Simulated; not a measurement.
# I2Sb2Se4Mn2, r2SCAN with spin-orbit coupling: a self-consistent calculation at fixed positions

Program: an electronic-structure code (development build), plane waves with its own PAW datasets. The cell is strained, with displaced atoms. It was generated, and needn't be a real material.

## Input

Lengths are in Å, energies in eV and positions fractional. Keys for the starting density, mixing and convergence are left out.

```yaml
crystal:
  lattice:
    - [0.029681, 3.982514, -0.014089]
    - [6.657125, -1.942281, 0.029686]
    - [0.190041, 0.036913, -9.862634]
  atoms:
    - { symbol: I, position: [0.363333, 0.695789, 0.915023] }
    - { symbol: I, position: [0.664465, 0.288865, 0.08254] }
    - { symbol: Sb, position: [0.333625, 0.605095, 0.307113] }
    - { symbol: Sb, position: [0.701959, 0.387899, 0.701268] }
    - { symbol: Se, position: [0.100826, 0.20489, 0.713495] }
    - { symbol: Se, position: [0.982765, 0.870803, 0.26675] }
    - { symbol: Se, position: [0.353969, 0.759419, 0.574287] }
    - { symbol: Se, position: [0.649888, 0.287736, 0.443524] }
    - { symbol: Mn, position: [0.017216, 0.015473, 0.48283] }
    - { symbol: Mn, position: [0.980791, 0.97711, 0.967465] }
kpoints:
  mp_grid: { grid: [5, 3, 2], shift: [0.0, 0.5, 0.0] }
magnetization:
  noncollinear: true
  spin_orbit: true
scf:
  occupations: { method: fermi_dirac, width: 0.1039 }
hamiltonian:
  pseudopotentials: { kind: paw_fr }
  xc: r2scan
basis:
  ecutwfc: 500
```

## Result

- Free energy: -57710.3509 eV per cell, -5771.0351 eV per atom (its zero depends on the PAW datasets)
- Energy extrapolated to zero smearing: -57710.1297 eV per cell
- Valence electrons: 158
- k-points at the start of the run: 16
- Spin: spinor wavefunctions, with every site's spin moment under 0.01 μB

Electrons near each atom are the smooth valence density's integral over a sphere (radii in Å: I 1.40, Sb 1.40, Se 1.40, Mn 1.40). The spheres may overlap, only waves up to 11 Å⁻¹ are summed, and the values aren't ionic charges.

| Atom | Electrons |
|---|---|
| I 1 | 15.10 |
| I 2 | 15.07 |
| Sb 3 | 12.89 |
| Sb 4 | 13.29 |
| Se 5 | 15.43 |
| Se 6 | 15.08 |
| Se 7 | 14.88 |
| Se 8 | 15.00 |
| Mn 9 | 14.23 |
| Mn 10 | 13.86 |

Long-wave Fourier components of the smooth valence density, as its integral over the cell times exp(-iG·r), in electrons:

| h k l | d, Å | Re | Im |
|---|---|---|---|
| 0 0 1 | 9.863 | -14.8 | 3.06 |
| 0 1 0 | 6.671 | 9.82 | -3.25 |
| 0 1 1 | 5.566 | 11.8 | 1.02 |
| 0 1 -1 | 5.486 | -13.2 | 8.26 |
| 0 0 2 | 4.931 | 12.3 | 3.72 |
| 0 1 2 | 3.996 | 0.04 | 3.85 |
| 0 1 -2 | 3.936 | 36.6 | -2.31 |
| 1 0 0 | 3.831 | 8.44 | -3.44 |
| 1 -1 0 | 3.800 | 4.45 | -0.72 |
| 1 0 1 | 3.585 | 8.06 | 3.52 |
| 1 0 -1 | 3.558 | -7.14 | 5.95 |
| 1 -1 1 | 3.549 | -9.64 | 0.70 |
| 1 -1 -1 | 3.543 | 14.5 | 4.28 |
| 0 2 0 | 3.335 | -25.3 | 11.5 |

A later search on this cell and these settings reached a state 637 meV per atom lower, so the state above isn't the ground state.
